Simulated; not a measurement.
# Co4B2, PBE: a self-consistent calculation at fixed positions

Program: an electronic-structure code (development build), plane waves with its own PAW datasets. The cell is strained, with displaced atoms. It was generated, and needn't be a real material.

## Input

Lengths are in Å, energies in eV and positions fractional. Keys for the starting density, mixing and convergence are left out.

```yaml
crystal:
  lattice:
    - [-2.404712, 2.397477, 2.042581]
    - [2.398361, -2.410936, 2.051029]
    - [2.453286, 2.45951, -2.058577]
  atoms:
    - { symbol: Co, position: [0.308172, 0.374097, 0.311791] }
    - { symbol: Co, position: [0.570043, 0.876789, 0.980782] }
    - { symbol: Co, position: [0.093806, 0.168186, 0.710912] }
    - { symbol: Co, position: [0.948302, 0.568607, 0.028261] }
    - { symbol: B, position: [0.980882, 0.481635, 0.502009] }
    - { symbol: B, position: [0.474955, 0.981323, 0.481777] }
kpoints:
  mp_grid: { grid: [6, 6, 5], shift: [0.0, 0.0, 0.0] }
magnetization:
  spin_polarized: false
scf:
  occupations: { method: fermi_dirac, width: 0.023 }
  lower_state_search: "off"
hamiltonian:
  pseudopotentials: { kind: paw }
  xc: pbe
basis:
  ecutwfc: 420
```

## Result

- Free energy: -20814.8396 eV per cell, -3469.1399 eV per atom (its zero depends on the PAW datasets)
- Energy extrapolated to zero smearing: -20814.8327 eV per cell
- Valence electrons: 74
- k-points at the start of the run: 92
- Spin: not polarised

Electrons near each atom are the smooth valence density's integral over a sphere (radii in Å: Co 1.39, B 1.15). The spheres may overlap, only waves up to 11 Å⁻¹ are summed, and the values aren't ionic charges.

| Atom | Electrons |
|---|---|
| Co 1 | 18.15 |
| Co 2 | 17.75 |
| Co 3 | 18.09 |
| Co 4 | 18.07 |
| B 5 | 3.72 |
| B 6 | 3.41 |

Long-wave Fourier components of the smooth valence density, as the integral over the cell of the density times exp(-iG·r), in electrons:

| h k l | d, Å | Re | Im |
|---|---|---|---|
| 0 0 1 | 3.467 | 15.0 | -0.35 |
| 1 -1 0 | 3.398 | 6.47 | 14.8 |
| 0 1 -1 | 3.140 | -2.77 | 2.95 |
| 1 0 -1 | 3.133 | 3.74 | 4.62 |
| 0 1 0 | 3.124 | -5.27 | -5.99 |
| 1 0 0 | 3.120 | 6.72 | -9.71 |
| 1 -1 1 | 2.428 | -19.6 | 1.17 |
| 1 -1 -1 | 2.425 | -12.9 | -1.39 |
| 1 1 -1 | 2.047 | -34.0 | -6.52 |
| 0 1 -2 | 1.936 | -1.38 | 23.8 |
| 1 0 -2 | 1.934 | -8.11 | 28.4 |
| 0 1 1 | 1.925 | 1.36 | 27.2 |
| 1 0 1 | 1.925 | -3.35 | 19.3 |
| 1 -2 1 | 1.910 | 4.94 | 21.4 |

This state isn't known to be the ground state. Spin polarisation was switched off, and a magnetic state may lie much lower.
